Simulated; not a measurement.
# Cr2F8Lu2, PBE +U: a self-consistent calculation at fixed positions

Program: an electronic-structure code (development build), plane waves with its own PAW datasets. The cell is a known structure type with other elements put in, then strained and with its atoms displaced. It was generated, and needn't be a real material.

## Input

Lengths are in Å, energies in eV and positions fractional. Keys for the starting density, mixing and convergence are left out.

```yaml
crystal:
  lattice:
    - [-0.055975, 5.50531, -0.067673]
    - [5.469218, -0.055975, 0.037737]
    - [2.670301, 2.7898, -5.131225]
  atoms:
    - { symbol: Cr, position: [0.509224, 0.99346, 0.993435] }
    - { symbol: Cr, position: [0.001413, 0.488392, 0.001441] }
    - { symbol: F, position: [0.800568, 0.295001, 0.754639] }
    - { symbol: F, position: [0.289857, 0.442565, 0.749357] }
    - { symbol: F, position: [0.438216, 0.939264, 0.769821] }
    - { symbol: F, position: [0.951293, 0.80895, 0.743443] }
    - { symbol: F, position: [0.679074, 0.557585, 0.259019] }
    - { symbol: F, position: [0.186226, 0.689848, 0.254656] }
    - { symbol: F, position: [0.035147, 0.170973, 0.262353] }
    - { symbol: F, position: [0.557972, 0.063881, 0.242073] }
    - { symbol: Lu, position: [0.249071, 0.240122, 0.4877] }
    - { symbol: Lu, position: [0.74666, 0.739713, 0.508986] }
kpoints:
  mp_grid: { grid: [4, 4, 4], shift: [0.5, 0.0, 0.0] }
magnetization:
  spin_polarized: true
scf:
  occupations: { method: fermi_dirac }
hamiltonian:
  pseudopotentials: { kind: paw }
  xc: pbe
  hubbard:
    projectors: all-electron-ortho-atomic
    sites: [{ species: Cr, l: d, u: 4.27, j: 0.71 }]
basis:
  ecutwfc: 420
```

## Result

- Free energy: -42693.7897 eV per cell, -3557.8158 eV per atom (its zero depends on the PAW datasets)
- Energy extrapolated to zero smearing: -42693.7270 eV per cell
- Valence electrons: 134
- k-points at the start of the run: 32
- Spin: collinear
- Total spin moment of the cell: about -7.6 μB

Electrons near each atom are the smooth valence density's integral over a sphere (radii in Å: Cr 1.40, F 0.96, Lu 1.40). The spheres may overlap, only waves up to 11 Å⁻¹ are summed, and the values aren't ionic charges. The spin moments are the program's own, from other spheres that don't overlap.

| Atom | Electrons | Spin moment, μB |
|---|---|---|
| Cr 1 | 14.37 | -2.77 |
| Cr 2 | 13.88 | -3.01 |
| F 3 | 6.79 | -0.01 |
| F 4 | 6.79 | -0.01 |
| F 5 | 6.80 | -0.02 |
| F 6 | 6.76 | -0.01 |
| F 7 | 6.75 | -0.01 |
| F 8 | 6.76 | -0.01 |
| F 9 | 6.77 | -0.01 |
| F 10 | 6.77 | -0.01 |
| Lu 11 | 22.77 | 0.08 |
| Lu 12 | 22.76 | 0.08 |

Long-wave Fourier components of the smooth valence density, as its integral over the cell times exp(-iG·r), in electrons:

| h k l | d, Å | Re | Im |
|---|---|---|---|
| 0 0 1 | 5.115 | -18.5 | -0.08 |
| 1 0 1 | 4.897 | -2.78 | 0.44 |
| 0 1 0 | 4.850 | 0.93 | -0.34 |
| 1 0 0 | 4.797 | 0.30 | 0.69 |
| 0 1 1 | 4.795 | -1.61 | -0.26 |
| 1 -1 0 | 3.918 | 8.97 | 0.42 |
| 1 1 1 | 3.840 | 8.42 | 0.80 |
| 1 -1 1 | 3.153 | -56.5 | 1.92 |
| 1 1 2 | 3.083 | -52.5 | -5.36 |
| 1 -1 -1 | 3.070 | -54.8 | 5.11 |
| 1 1 0 | 3.060 | -51.3 | -2.16 |
| 1 0 2 | 2.931 | 4.07 | -0.87 |
| 0 1 -1 | 2.911 | 2.98 | -0.62 |
| 0 1 2 | 2.876 | 3.73 | 1.24 |

This state isn't known to be the ground state.
